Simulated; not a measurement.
# O6La2V2, r2SCAN: a self-consistent calculation at fixed positions

Program: an electronic-structure code (development build), plane waves with its own PAW datasets. The cell matches entry 4124856 of the Crystallography Open Database, at 1.025 times its volume per atom.

## Input

Lengths are in Å, energies in eV and positions fractional. Keys for the starting density, mixing and convergence are left out.

```yaml
crystal:
  lattice:
    - [3.9420572, 0.0, 0.0]
    - [0.0, 7.88411439, 0.0]
    - [0.0, 0.0, 3.9420572]
  atoms:
    - { symbol: O, position: [0.5, 0.25, 0.0] }
    - { symbol: O, position: [0.5, 0.75, 0.0] }
    - { symbol: O, position: [0.0, 0.25, 0.5] }
    - { symbol: O, position: [0.0, 0.75, 0.5] }
    - { symbol: O, position: [0.5, 0.0, 0.5] }
    - { symbol: O, position: [0.5, 0.5, 0.5] }
    - { symbol: La, position: [0.0, 0.0, 0.0] }
    - { symbol: La, position: [0.0, 0.5, 0.0] }
    - { symbol: V, position: [0.5, 0.25, 0.5] }
    - { symbol: V, position: [0.5, 0.75, 0.5] }
kpoints:
  mp_grid: { grid: [5, 3, 5], shift: [0.0, 0.0, 0.0] }
magnetization:
  spin_polarized: true
scf:
  occupations: { method: gaussian, width: 0.2165 }
hamiltonian:
  pseudopotentials: { kind: paw }
  xc: r2scan
basis:
  ecutwfc: 500
```

## Result

- Free energy: -21791.6925 eV per cell, -2179.1692 eV per atom (its zero depends on the PAW datasets)
- Energy extrapolated to zero smearing: -21791.6267 eV per cell
- Valence electrons: 84
- k-points at the start of the run: 38 (the crystal's symmetry wasn't imposed)
- Spin: collinear
- Total spin moment of the cell: about 0.0 μB

Electrons near each atom are the smooth valence density's integral over a sphere (radii in Å: O 0.95, La 1.40, V 1.40). The spheres may overlap, only waves up to 11 Å⁻¹ are summed, and the values aren't ionic charges. The spin moments are the program's own, from other spheres that don't overlap.

| Atom | Electrons | Spin moment, μB |
|---|---|---|
| O 1 | 5.76 | 0.01 |
| O 2 | 5.76 | -0.01 |
| O 3 | 5.76 | 0.01 |
| O 4 | 5.76 | -0.01 |
| O 5 | 5.76 | 0.00 |
| O 6 | 5.76 | 0.00 |
| La 7 | 8.04 | 0.00 |
| La 8 | 8.04 | 0.00 |
| V 9 | 13.17 | -1.39 |
| V 10 | 13.17 | 1.39 |

Long-wave Fourier components of the smooth valence density, as the integral over the cell of the density times exp(-iG·r), in electrons:

| h k l | d, Å | Re | Im |
|---|---|---|---|
| 0 0 1 | 3.942 | -18.3 | 0.00 |
| 1 0 0 | 3.942 | -18.3 | 0.00 |
| 0 2 0 | 3.942 | -18.2 | 0.00 |
| 1 0 1 | 2.788 | 14.0 | 0.00 |
| 1 0 -1 | 2.788 | 14.0 | 0.00 |
| 0 2 1 | 2.788 | 14.0 | 0.00 |
| 0 2 -1 | 2.788 | 14.0 | 0.00 |
| 1 2 0 | 2.788 | 14.0 | 0.00 |
| 1 -2 0 | 2.788 | 14.0 | 0.00 |
| 1 2 1 | 2.276 | 12.8 | 0.00 |
| 1 2 -1 | 2.276 | 12.8 | 0.00 |
| 1 -2 1 | 2.276 | 12.8 | 0.00 |
| 1 -2 -1 | 2.276 | 12.8 | 0.00 |
| 0 0 2 | 1.971 | 31.7 | 0.00 |

This state isn't known to be the ground state.
